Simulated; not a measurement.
# Cd6Ni4La2, r2SCAN: a self-consistent calculation at fixed positions

Program: an electronic-structure code (development build), plane waves with its own PAW datasets. The cell is a known structure type with other elements put in, then strained and with its atoms displaced. It was generated, and needn't be a real material.

## Input

Lengths are in Å, energies in eV and positions fractional. Keys for the starting density, mixing and convergence are left out.

```yaml
crystal:
  lattice:
    - [5.728645, 4.404609, 0.144874]
    - [5.697855, -4.364627, 0.500495]
    - [-0.325914, 0.23321, -5.776639]
  atoms:
    - { symbol: Cd, position: [0.486871, 0.912693, 0.735916] }
    - { symbol: Cd, position: [0.543988, 0.064777, 0.249143] }
    - { symbol: Cd, position: [0.915565, 0.475922, 0.264811] }
    - { symbol: Cd, position: [0.074086, 0.527026, 0.755384] }
    - { symbol: Ni, position: [0.208697, 0.20228, 0.018293] }
    - { symbol: Ni, position: [0.79832, 0.803959, 0.485219] }
    - { symbol: Ni, position: [0.794864, 0.804946, 0.0146] }
    - { symbol: Ni, position: [0.185931, 0.18959, 0.504054] }
    - { symbol: Cd, position: [0.064411, 0.910908, 0.727331] }
    - { symbol: Cd, position: [0.945147, 0.064646, 0.258686] }
    - { symbol: La, position: [0.678168, 0.338693, 0.777665] }
    - { symbol: La, position: [0.355018, 0.664331, 0.269379] }
kpoints:
  mp_grid: { grid: [3, 3, 3], shift: [0.0, 0.0, 0.5] }
magnetization:
  spin_polarized: false
scf:
  occupations: { method: fermi_dirac }
  lower_state_search: "off"
hamiltonian:
  pseudopotentials: { kind: paw }
  xc: r2scan
basis:
  ecutwfc: 500
```

## Result

- Free energy: -85518.6057 eV per cell, -7126.5505 eV per atom (its zero depends on the PAW datasets)
- Energy extrapolated to zero smearing: -85518.4423 eV per cell
- Valence electrons: 214
- k-points at the start of the run: 14
- Spin: not polarised

Electrons near each atom are the smooth valence density's integral over a sphere (radii in Å: Cd 1.40, Ni 1.38, La 1.40). The spheres may overlap, only waves up to 11 Å⁻¹ are summed, and the values aren't ionic charges.

| Atom | Electrons |
|---|---|
| Cd 1 | 18.78 |
| Cd 2 | 18.82 |
| Cd 3 | 18.80 |
| Cd 4 | 18.77 |
| Ni 5 | 17.24 |
| Ni 6 | 17.47 |
| Ni 7 | 17.41 |
| Ni 8 | 17.35 |
| Cd 9 | 18.80 |
| Cd 10 | 18.86 |
| La 11 | 8.05 |
| La 12 | 8.06 |

Long-wave Fourier components of the smooth valence density, as its integral over the cell times exp(-iG·r), in electrons:

| h k l | d, Å | Re | Im |
|---|---|---|---|
| 1 0 0 | 6.980 | 42.2 | 4.97 |
| 0 1 0 | 6.887 | 42.4 | 5.23 |
| 0 0 1 | 5.735 | -5.70 | -4.76 |
| 1 1 0 | 5.686 | -57.9 | -0.92 |
| 0 1 -1 | 4.726 | 18.9 | 0.45 |
| 1 0 -1 | 4.441 | -29.0 | 1.25 |
| 1 0 1 | 4.422 | 19.2 | 0.45 |
| 1 -1 0 | 4.374 | 16.7 | 3.50 |
| 1 1 -1 | 4.287 | -0.68 | 2.22 |
| 0 1 1 | 4.145 | -27.2 | -7.00 |
| 1 1 1 | 3.827 | -5.58 | 6.49 |
| 1 -1 1 | 3.623 | 12.6 | -6.95 |
| 2 1 0 | 3.496 | -16.2 | -3.55 |
| 2 0 0 | 3.490 | 13.3 | -6.30 |

This state isn't known to be the ground state.
